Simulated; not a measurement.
# F8H6K2, PBE: a self-consistent calculation at fixed positions

Program: an electronic-structure code (development build), plane waves with its own PAW datasets. The cell is strained, with displaced atoms. It was generated, and needn't be a real material.

## Input

Lengths are in Å, energies in eV and positions fractional. Keys for the starting density, mixing and convergence are left out.

```yaml
crystal:
  lattice:
    - [3.940966, 2.214754, 3.929327]
    - [-3.715482, 1.943339, 3.864217]
    - [-0.12231, -4.369161, 4.012126]
  atoms:
    - { symbol: F, position: [0.580973, 0.925052, 0.252296] }
    - { symbol: F, position: [0.252139, 0.572106, 0.930454] }
    - { symbol: F, position: [0.932958, 0.250828, 0.570492] }
    - { symbol: F, position: [0.435773, 0.06472, 0.746977] }
    - { symbol: F, position: [0.752004, 0.431613, 0.070121] }
    - { symbol: F, position: [0.073092, 0.751993, 0.431915] }
    - { symbol: H, position: [0.4478, 0.048445, 0.250816] }
    - { symbol: H, position: [0.249923, 0.457515, 0.042897] }
    - { symbol: H, position: [0.049175, 0.237706, 0.460145] }
    - { symbol: H, position: [0.553094, 0.949463, 0.750043] }
    - { symbol: H, position: [0.749893, 0.544972, 0.952298] }
    - { symbol: H, position: [0.958561, 0.75174, 0.543825] }
    - { symbol: F, position: [0.251585, 0.252319, 0.248247] }
    - { symbol: F, position: [0.74632, 0.751036, 0.754206] }
    - { symbol: K, position: [0.997826, 0.98904, 0.999655] }
    - { symbol: K, position: [0.503353, 0.502039, 0.497339] }
kpoints:
  mp_grid: { grid: [3, 3, 3], shift: [0.5, 0.0, 0.5] }
magnetization:
  spin_polarized: false
scf:
  occupations: { method: fermi_dirac }
  lower_state_search: "off"
hamiltonian:
  pseudopotentials: { kind: paw }
  xc: pbe
basis:
  ecutwfc: 420
```

## Result

- Free energy: -9644.9614 eV per cell, -602.8101 eV per atom (its zero depends on the PAW datasets)
- Energy extrapolated to zero smearing: -9644.9614 eV per cell
- Valence electrons: 80
- k-points at the start of the run: 14
- Spin: not polarised

Electrons near each atom are the smooth valence density's integral over a sphere (radii in Å: F 0.96, H 0.66, K 1.40). The spheres may overlap, only waves up to 11 Å⁻¹ are summed, and the values aren't ionic charges.

| Atom | Electrons |
|---|---|
| F 1 | 6.81 |
| F 2 | 6.94 |
| F 3 | 6.88 |
| F 4 | 6.88 |
| F 5 | 6.92 |
| F 6 | 6.89 |
| H 7 | 0.98 |
| H 8 | 1.63 |
| H 9 | 1.33 |
| H 10 | 1.32 |
| H 11 | 1.56 |
| H 12 | 1.36 |
| F 13 | 6.72 |
| F 14 | 6.74 |
| K 15 | 7.82 |
| K 16 | 7.82 |

Long-wave Fourier components of the smooth valence density, as its integral over the cell times exp(-iG·r), in electrons:

| h k l | d, Å | Re | Im |
|---|---|---|---|
| 1 0 0 | 5.878 | -0.13 | 0.65 |
| 0 0 1 | 5.737 | 0.02 | 0.00 |
| 0 1 0 | 5.527 | 0.03 | 1.14 |
| 0 1 1 | 4.458 | -3.90 | 0.99 |
| 1 0 1 | 4.404 | -3.18 | 0.10 |
| 1 1 0 | 4.270 | -3.46 | 0.33 |
| 1 1 1 | 3.933 | 0.32 | 0.60 |
| 1 0 -1 | 3.861 | 6.01 | 0.46 |
| 1 -1 0 | 3.820 | 6.21 | 0.53 |
| 0 1 -1 | 3.629 | 5.45 | 0.13 |
| 1 -1 -1 | 3.264 | 0.34 | 0.59 |
| 1 -1 1 | 3.102 | 0.13 | -1.01 |
| 1 1 -1 | 3.075 | -0.43 | 0.69 |
| 2 0 0 | 2.939 | 2.32 | -0.94 |

This state isn't known to be the ground state.
